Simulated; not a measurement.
# ZnCa2N2, a composed functional: a self-consistent calculation at fixed positions

Program: an electronic-structure code (development build), plane waves with its own PAW datasets. The cell is strained, with displaced atoms. It was generated, and needn't be a real material.

## Input

Lengths are in Å, energies in eV and positions fractional. Keys for the starting density, mixing and convergence are left out.

```yaml
crystal:
  lattice:
    - [0.031256, 3.729681, 0.056731]
    - [3.40673, 0.031256, 0.074661]
    - [1.587128, 1.780271, -6.516996]
  atoms:
    - { symbol: Zn, position: [0.99477, 0.023292, 0.993411] }
    - { symbol: Ca, position: [0.376301, 0.333371, 0.315761] }
    - { symbol: Ca, position: [0.638326, 0.640946, 0.691406] }
    - { symbol: "N", position: [0.173668, 0.10168, 0.720004] }
    - { symbol: "N", position: [0.891247, 0.839436, 0.289877] }
kpoints:
  mp_grid: { grid: [3, 4, 2], shift: [0, 0, 0] }
magnetization:
  spin_polarized: false
scf:
  occupations: { method: fermi_dirac, width: 0.0794 }
hamiltonian:
  pseudopotentials: { kind: paw }
  xc:
    exchange: pbe
    correlation: pbe
    exx: { coeff: 0.189, omega: 0.147 }
basis:
  ecutwfc: 420
```

## Result

The hybrid ran on the mesh above. Its free energy and density were then corrected to a 5×5×3 mesh, by adding the change that a PBE run showed between the two meshes.

- Free energy: -7724.3928 eV per cell, -1544.8786 eV per atom (its zero depends on the PAW datasets)
- Valence electrons: 42
- k-points at the start of the run: 14
- Spin: not polarised

Electrons near each atom are the smooth valence density's integral over a sphere (radii in Å: Zn 1.40, Ca 1.40, N 1.02). The spheres may overlap, only waves up to 11 Å⁻¹ are summed, and the values aren't ionic charges.

| Atom | Electrons |
|---|---|
| Zn 1 | 11.83 |
| Ca 2 | 8.51 |
| Ca 3 | 8.55 |
| N 4 | 4.83 |
| N 5 | 4.72 |

Long-wave Fourier components of the smooth valence density, as the integral over the cell of the density times exp(-iG·r), in electrons:

| h k l | d, Å | Re | Im |
|---|---|---|---|
| 0 0 1 | 6.576 | 2.26 | 0.64 |
| 1 0 0 | 3.615 | 5.51 | -0.34 |
| 1 0 1 | 3.559 | 8.66 | -0.12 |
| 0 1 0 | 3.329 | 7.02 | -0.90 |
| 0 0 2 | 3.288 | -7.03 | 1.56 |
| 0 1 1 | 3.263 | 6.46 | -0.63 |
| 1 0 -1 | 2.883 | 12.4 | 0.73 |
| 1 0 2 | 2.799 | 12.9 | 1.53 |
| 0 1 -1 | 2.745 | 12.6 | -1.63 |
| 0 1 2 | 2.636 | 12.1 | -0.83 |
| 1 1 1 | 2.535 | 22.8 | -0.73 |
| 1 -1 0 | 2.493 | 21.9 | -2.00 |
| 1 1 0 | 2.407 | 4.47 | -0.91 |
| 1 -1 1 | 2.340 | 1.80 | 2.61 |

This state isn't known to be the ground state.
